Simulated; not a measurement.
# AsNaCa6, PBE: a self-consistent calculation at fixed positions

Program: an electronic-structure code (development build), plane waves with its own PAW datasets. The cell is a known structure type with other elements put in, at an estimated volume. It was generated, and needn't be a real material.

## Input

Lengths are in Å, energies in eV and positions fractional. Keys for the starting density, mixing and convergence are left out.

```yaml
crystal:
  lattice:
    - [0.0, 5.004721, 5.004721]
    - [5.004721, 0.0, 5.004721]
    - [5.004721, 5.004721, 0.0]
  atoms:
    - { symbol: As, position: [0.0, 0.0, 0.0] }
    - { symbol: Na, position: [0.5, 0.5, 0.5] }
    - { symbol: Ca, position: [0.774, 0.226, 0.226] }
    - { symbol: Ca, position: [0.226, 0.774, 0.226] }
    - { symbol: Ca, position: [0.226, 0.774, 0.774] }
    - { symbol: Ca, position: [0.774, 0.226, 0.774] }
    - { symbol: Ca, position: [0.226, 0.226, 0.774] }
    - { symbol: Ca, position: [0.774, 0.774, 0.226] }
kpoints:
  mp_grid: { grid: [3, 3, 3], shift: [0.0, 0.0, 0.0] }
magnetization:
  spin_polarized: false
scf:
  occupations: { method: fermi_dirac }
  lower_state_search: "off"
hamiltonian:
  pseudopotentials: { kind: paw }
  xc: pbe
basis:
  ecutwfc: 420
```

## Result

- Free energy: -17231.3446 eV per cell, -2153.9181 eV per atom (its zero depends on the PAW datasets)
- Energy extrapolated to zero smearing: -17231.1148 eV per cell
- Valence electrons: 84
- k-points at the start of the run: 4
- Spin: not polarised

Electrons near each atom are the smooth valence density's integral over a sphere (radii in Å: As 1.40, Na 1.40, Ca 1.40). The spheres may overlap, only waves up to 11 Å⁻¹ are summed, and the values aren't ionic charges.

| Atom | Electrons |
|---|---|
| As 1 | 15.56 |
| Na 2 | 8.66 |
| Ca 3 | 8.82 |
| Ca 4 | 8.82 |
| Ca 5 | 8.82 |
| Ca 6 | 8.82 |
| Ca 7 | 8.82 |
| Ca 8 | 8.82 |

Long-wave Fourier components of the smooth valence density, as its integral over the cell times exp(-iG·r), in electrons:

| h k l | d, Å | Re | Im |
|---|---|---|---|
| 0 1 0 | 5.779 | 12.7 | 0.00 |
| 1 0 0 | 5.779 | 12.7 | 0.00 |
| 1 1 1 | 5.779 | 12.7 | 0.00 |
| 0 0 1 | 5.779 | 12.7 | 0.00 |
| 0 1 1 | 5.005 | 36.8 | 0.00 |
| 1 0 1 | 5.005 | 36.8 | 0.00 |
| 1 1 0 | 5.005 | 36.8 | 0.00 |
| 1 -1 0 | 3.539 | 7.14 | 0.00 |
| 1 2 1 | 3.539 | 7.14 | 0.00 |
| 2 1 1 | 3.539 | 7.14 | 0.00 |
| 0 1 -1 | 3.539 | 7.14 | 0.00 |
| 1 0 -1 | 3.539 | 7.14 | 0.00 |
| 1 1 2 | 3.539 | 7.14 | 0.00 |
| 1 -1 1 | 3.018 | 2.29 | 0.00 |

This state isn't known to be the ground state.
